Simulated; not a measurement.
# TaSe2Pb, PBE: a self-consistent calculation at fixed positions

Program: an electronic-structure code (development build), plane waves with its own PAW datasets. The cell matches entry 1537921 of the Crystallography Open Database, at 1.006 times its volume per atom.

## Input

Lengths are in Å, energies in eV and positions fractional. Keys for the starting density, mixing and convergence are left out.

```yaml
crystal:
  lattice:
    - [3.446907, 0.0, 0.0]
    - [-1.723453, 2.985111, 0.0]
    - [0.0, 0.0, 9.368773]
  atoms:
    - { symbol: Ta, position: [0.3333, 0.6667, 0.5] }
    - { symbol: Se, position: [0.0, 0.0, 0.31] }
    - { symbol: Se, position: [0.0, 0.0, 0.69] }
    - { symbol: Pb, position: [0.0, 0.0, 0.0] }
kpoints:
  mp_grid: { grid: [6, 6, 2], shift: [0.0, 0.0, 0.5] }
magnetization:
  spin_polarized: false
scf:
  occupations: { method: fermi_dirac, width: 0.0259 }
  lower_state_search: "off"
hamiltonian:
  pseudopotentials: { kind: paw }
  xc: pbe
basis:
  ecutwfc: 420
```

## Result

- Free energy: -32779.2573 eV per cell, -8194.8143 eV per atom (its zero depends on the PAW datasets)
- Energy extrapolated to zero smearing: -32779.2503 eV per cell
- Valence electrons: 59
- k-points at the start of the run: 13
- Spin: not polarised

Electrons near each atom are the smooth valence density's integral over a sphere (radii in Å: Ta 1.40, Se 1.40, Pb 1.40). The spheres may overlap, only waves up to 11 Å⁻¹ are summed, and the values aren't ionic charges.

| Atom | Electrons |
|---|---|
| Ta 1 | 11.12 |
| Se 2 | 15.12 |
| Se 3 | 15.12 |
| Pb 4 | 11.97 |

Long-wave Fourier components of the smooth valence density, as its integral over the cell times exp(-iG·r), in electrons:

| h k l | d, Å | Re | Im |
|---|---|---|---|
| 0 0 1 | 9.369 | -10.3 | 0.00 |
| 0 0 2 | 4.684 | 0.38 | 0.00 |
| 0 0 3 | 3.123 | 21.3 | 0.00 |
| 0 1 0 | 2.985 | 25.8 | 5.61 |
| 1 0 0 | 2.985 | 25.8 | -5.61 |
| 1 -1 0 | 2.985 | 25.8 | 5.61 |
| 0 1 1 | 2.844 | 2.34 | -5.26 |
| 0 1 -1 | 2.844 | 2.34 | -5.26 |
| 1 0 1 | 2.844 | 2.34 | 5.26 |
| 1 0 -1 | 2.844 | 2.34 | 5.26 |
| 1 -1 1 | 2.844 | 2.35 | -5.26 |
| 1 -1 -1 | 2.844 | 2.35 | -5.26 |
| 0 1 2 | 2.517 | -10.5 | 4.41 |
| 0 1 -2 | 2.517 | -10.5 | 4.41 |

This state isn't known to be the ground state.
